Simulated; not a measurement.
# O4C4H2Li2Ir, r2SCAN: a self-consistent calculation at fixed positions

Program: an electronic-structure code (development build), plane waves with its own PAW datasets. The cell is a crystal's, with a point defect. It was generated, and needn't be a real material.

## Input

Lengths are in Å, energies in eV and positions fractional. Keys for the starting density, mixing and convergence are left out.

```yaml
crystal:
  lattice:
    - [3.619587, -0.030153, -0.016235]
    - [1.005242, 5.086558, -0.019102]
    - [0.427454, 1.719105, 7.352493]
  atoms:
    - { symbol: O, position: [0.90331, 0.817225, 0.717243] }
    - { symbol: O, position: [0.100289, 0.187457, 0.28088] }
    - { symbol: O, position: [0.596634, 0.270951, 0.644109] }
    - { symbol: O, position: [0.408046, 0.73184, 0.355463] }
    - { symbol: C, position: [0.798978, 0.060097, 0.749756] }
    - { symbol: C, position: [0.204036, 0.935171, 0.248201] }
    - { symbol: C, position: [0.914626, 0.105315, 0.932765] }
    - { symbol: C, position: [0.081779, 0.890914, 0.07263] }
    - { symbol: H, position: [0.857065, 0.322853, 0.945591] }
    - { symbol: H, position: [0.141515, 0.677239, 0.053298] }
    - { symbol: Li, position: [0.448852, 0.679594, 0.623047] }
    - { symbol: Li, position: [0.553422, 0.320023, 0.378721] }
    - { symbol: Ir, position: [0.348424, 0.380603, 0.96374] }
kpoints:
  mp_grid: { grid: [5, 4, 3], shift: [0.0, 0.0, 0.0] }
magnetization:
  spin_polarized: false
scf:
  occupations: { method: tetrahedron }
  lower_state_search: "off"
hamiltonian:
  pseudopotentials: { kind: paw }
  xc: r2scan
basis:
  ecutwfc: 500
```

## Result

- Free energy: -15667.7916 eV per cell, -1205.2147 eV per atom (its zero depends on the PAW datasets)
- Valence electrons: 65
- k-points at the start of the run: 31
- Spin: not polarised

Electrons near each atom are the smooth valence density's integral over a sphere (radii in Å: O 0.95, C 1.06, H 0.66, Li 1.40, Ir 1.40). The spheres may overlap, only waves up to 11 Å⁻¹ are summed, and the values aren't ionic charges.

| Atom | Electrons |
|---|---|
| O 1 | 5.87 |
| O 2 | 5.83 |
| O 3 | 5.90 |
| O 4 | 5.92 |
| C 5 | 5.09 |
| C 6 | 5.06 |
| C 7 | 4.48 |
| C 8 | 4.46 |
| H 9 | 0.90 |
| H 10 | 0.87 |
| Li 11 | 3.09 |
| Li 12 | 3.04 |
| Ir 13 | 15.88 |

Long-wave Fourier components of the smooth valence density, as its integral over the cell times exp(-iG·r), in electrons:

| h k l | d, Å | Re | Im |
|---|---|---|---|
| 0 0 1 | 7.359 | 10.2 | 3.32 |
| 0 1 0 | 4.964 | 0.82 | -9.26 |
| 0 1 1 | 4.627 | -1.99 | -11.1 |
| 0 1 -1 | 3.743 | -5.79 | -5.91 |
| 0 0 2 | 3.680 | -1.10 | 4.91 |
| 1 0 0 | 3.557 | -3.71 | -9.30 |
| 0 1 2 | 3.337 | -8.13 | -10.5 |
| 1 0 1 | 3.212 | -7.66 | -9.86 |
| 1 0 -1 | 3.192 | 16.6 | -7.16 |
| 1 1 0 | 3.173 | 13.6 | 10.5 |
| 1 1 1 | 3.088 | -18.8 | 10.0 |
| 1 1 -1 | 2.766 | 13.9 | 9.09 |
| 0 1 -2 | 2.681 | -13.7 | -2.52 |
| 1 -1 0 | 2.673 | 12.5 | 1.78 |

This state isn't known to be the ground state.
